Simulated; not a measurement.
# Lu2I2O2, PBE: a self-consistent calculation at fixed positions

Program: an electronic-structure code (development build), plane waves with its own PAW datasets. The cell is strained, with displaced atoms. It was generated, and needn't be a real material.

## Input

Lengths are in Å, energies in eV and positions fractional. Keys for the starting density, mixing and convergence are left out.

```yaml
crystal:
  lattice:
    - [3.894075, -0.000514, 0.000237]
    - [-0.000514, 3.895503, -0.010996]
    - [0.000563, -0.026186, 9.311803]
  atoms:
    - { symbol: Lu, position: [0.792045, 0.716908, 0.390381] }
    - { symbol: Lu, position: [0.240735, 0.317795, 0.593713] }
    - { symbol: I, position: [0.270084, 0.202871, 0.181438] }
    - { symbol: I, position: [0.675291, 0.751224, 0.833297] }
    - { symbol: O, position: [0.763918, 0.179716, 0.503092] }
    - { symbol: O, position: [0.238874, 0.74457, 0.475395] }
kpoints:
  mp_grid: { grid: [5, 5, 2], shift: [0.5, 0.5, 0.0] }
magnetization:
  spin_polarized: false
scf:
  occupations: { method: cold, width: 0.0217 }
  lower_state_search: "off"
hamiltonian:
  pseudopotentials: { kind: paw }
  xc: pbe
basis:
  ecutwfc: 420
```

## Result

- Free energy: -45634.6597 eV per cell, -7605.7766 eV per atom (its zero depends on the PAW datasets)
- Energy extrapolated to zero smearing: -45634.6597 eV per cell
- Valence electrons: 96
- k-points at the start of the run: 26
- Spin: not polarised

Electrons near each atom are the smooth valence density's integral over a sphere (radii in Å: Lu 1.40, I 1.40, O 0.95). The spheres may overlap, only waves up to 11 Å⁻¹ are summed, and the values aren't ionic charges.

| Atom | Electrons |
|---|---|
| Lu 1 | 23.34 |
| Lu 2 | 23.15 |
| I 3 | 15.12 |
| I 4 | 15.09 |
| O 5 | 5.79 |
| O 6 | 5.89 |

Long-wave Fourier components of the smooth valence density, as its integral over the cell times exp(-iG·r), in electrons:

| h k l | d, Å | Re | Im |
|---|---|---|---|
| 0 0 1 | 9.312 | -34.9 | -3.36 |
| 0 0 2 | 4.656 | 7.05 | 4.15 |
| 0 1 0 | 3.896 | -6.40 | 2.34 |
| 1 0 0 | 3.894 | -0.07 | -1.86 |
| 0 1 -1 | 3.601 | 7.19 | 5.58 |
| 1 0 1 | 3.593 | -7.20 | -3.95 |
| 1 0 -1 | 3.592 | -10.3 | 7.71 |
| 0 1 1 | 3.587 | 10.8 | -4.03 |
| 0 0 3 | 3.104 | -17.5 | 2.79 |
| 0 1 -2 | 2.996 | 44.9 | -2.08 |
| 1 0 2 | 2.987 | -40.7 | -0.58 |
| 1 0 -2 | 2.987 | 51.0 | -1.76 |
| 0 1 2 | 2.979 | -52.0 | -0.56 |
| 1 -1 0 | 2.754 | 37.7 | 2.67 |

This state isn't known to be the ground state.
